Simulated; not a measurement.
# ZnAs2O5N, PBE: a self-consistent calculation at fixed positions

Program: an electronic-structure code (development build), plane waves with its own PAW datasets. The cell is a crystal's, with a point defect. It was generated, and needn't be a real material.

## Input

Lengths are in Å, energies in eV and positions fractional. Keys for the starting density, mixing and convergence are left out.

```yaml
crystal:
  lattice:
    - [4.817872, 0.073798, 0.093377]
    - [-2.345025, 4.207017, -0.102341]
    - [0.094134, -0.064783, 4.562574]
  atoms:
    - { symbol: Zn, position: [0.969312, 0.003105, 0.985359] }
    - { symbol: As, position: [0.328029, 0.659612, 0.488044] }
    - { symbol: As, position: [0.678144, 0.324983, 0.558958] }
    - { symbol: O, position: [0.652201, 0.994944, 0.290945] }
    - { symbol: O, position: [0.023675, 0.662033, 0.282467] }
    - { symbol: "N", position: [0.384394, 0.389, 0.31391] }
    - { symbol: O, position: [0.990119, 0.411151, 0.718277] }
    - { symbol: O, position: [0.377224, 0.039444, 0.712998] }
    - { symbol: O, position: [0.59632, 0.576971, 0.712178] }
kpoints:
  mp_grid: { grid: [4, 4, 4], shift: [0.0, 0.0, 0.0] }
magnetization:
  spin_polarized: false
scf:
  occupations: { method: tetrahedron }
  lower_state_search: "off"
hamiltonian:
  pseudopotentials: { kind: paw }
  xc: pbe
total_charge: 1
basis:
  ecutwfc: 420
```

## Result

- Free energy: -16250.0964 eV per cell, -1805.5663 eV per atom (its zero depends on the PAW datasets)
- Valence electrons: 76
- k-points at the start of the run: 36
- Spin: not polarised

Electrons near each atom are the smooth valence density's integral over a sphere (radii in Å: Zn 1.40, As 1.40, O 0.95, N 1.02). The spheres may overlap, only waves up to 11 Å⁻¹ are summed, and the values aren't ionic charges.

| Atom | Electrons |
|---|---|
| Zn 1 | 10.88 |
| As 2 | 16.52 |
| As 3 | 17.99 |
| O 4 | 5.70 |
| O 5 | 5.65 |
| N 6 | 4.94 |
| O 7 | 6.02 |
| O 8 | 5.88 |
| O 9 | 5.95 |

Long-wave Fourier components of the smooth valence density, as its integral over the cell times exp(-iG·r), in electrons:

| h k l | d, Å | Re | Im |
|---|---|---|---|
| 0 0 1 | 4.559 | -20.9 | 5.49 |
| 1 0 0 | 4.243 | -4.81 | 2.43 |
| 0 1 0 | 4.241 | -6.52 | -0.41 |
| 1 -1 0 | 4.131 | -7.54 | 0.74 |
| 0 1 -1 | 3.150 | 12.0 | 3.55 |
| 1 0 1 | 3.140 | 15.6 | -0.10 |
| 1 -1 1 | 3.138 | 24.9 | -0.01 |
| 1 0 -1 | 3.073 | 21.3 | 4.43 |
| 0 1 1 | 3.062 | 26.1 | -3.47 |
| 1 -1 -1 | 2.990 | 12.7 | 1.53 |
| 1 1 0 | 2.472 | 16.4 | 3.54 |
| 2 -1 0 | 2.407 | 10.3 | 1.49 |
| 1 -2 0 | 2.405 | 15.9 | -0.10 |
| 0 0 2 | 2.279 | 3.44 | -2.56 |

This state isn't known to be the ground state.
